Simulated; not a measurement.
# SnCsAu, r2SCAN: a self-consistent calculation at fixed positions

Program: an electronic-structure code (development build), plane waves with its own PAW datasets. The cell is a known structure type with other elements put in, at an estimated volume, with no exact symmetry. It was generated, and needn't be a real material.

## Input

Lengths are in Å, energies in eV and positions fractional. Keys for the starting density, mixing and convergence are left out.

```yaml
crystal:
  lattice:
    - [-0.06340741, 3.74846383, 3.74848103]
    - [3.57758068, 0.05394729, 3.63112634]
    - [3.62405477, 3.67758221, 0.00747422]
  atoms:
    - { symbol: Sn, position: [0.986415, 0.012739, 0.008831] }
    - { symbol: Cs, position: [0.49054, 0.495813, 0.52288] }
    - { symbol: Au, position: [0.254848, 0.258705, 0.260144] }
kpoints:
  mp_grid: { grid: [4, 4, 4], shift: [0.5, 0.0, 0.5] }
magnetization:
  spin_polarized: false
scf:
  occupations: { method: fermi_dirac }
  lower_state_search: "off"
hamiltonian:
  pseudopotentials: { kind: paw }
  xc: r2scan
basis:
  ecutwfc: 500
```

## Result

- Free energy: -24887.0949 eV per cell, -8295.6983 eV per atom (its zero depends on the PAW datasets)
- Energy extrapolated to zero smearing: -24887.0337 eV per cell
- Valence electrons: 42
- k-points at the start of the run: 32
- Spin: not polarised

Electrons near each atom are the smooth valence density's integral over a sphere (radii in Å: Sn 1.40, Cs 1.40, Au 1.40). The spheres may overlap, only waves up to 11 Å⁻¹ are summed, and the values aren't ionic charges.

| Atom | Electrons |
|---|---|
| Sn 1 | 12.07 |
| Cs 2 | 6.77 |
| Au 3 | 17.82 |

Long-wave Fourier components of the smooth valence density, as its integral over the cell times exp(-iG·r), in electrons:

| h k l | d, Å | Re | Im |
|---|---|---|---|
| 1 0 0 | 4.332 | 4.83 | -14.4 |
| 1 1 1 | 4.232 | 7.52 | 14.4 |
| 0 0 1 | 4.223 | 4.41 | -14.7 |
| 0 1 0 | 4.152 | 4.47 | -15.6 |
| 1 0 1 | 3.684 | 0.00 | 1.22 |
| 1 1 0 | 3.683 | 0.01 | 1.56 |
| 0 1 1 | 3.631 | -0.08 | -0.14 |
| 2 1 1 | 2.650 | 19.6 | -1.60 |
| 1 0 -1 | 2.625 | 19.5 | 1.78 |
| 1 -1 0 | 2.591 | 19.1 | 1.48 |
| 1 1 2 | 2.581 | 18.9 | -3.28 |
| 0 1 -1 | 2.562 | 18.9 | 0.26 |
| 1 2 1 | 2.548 | 18.6 | -2.98 |
| 2 1 0 | 2.259 | 5.78 | 8.79 |

This state isn't known to be the ground state.
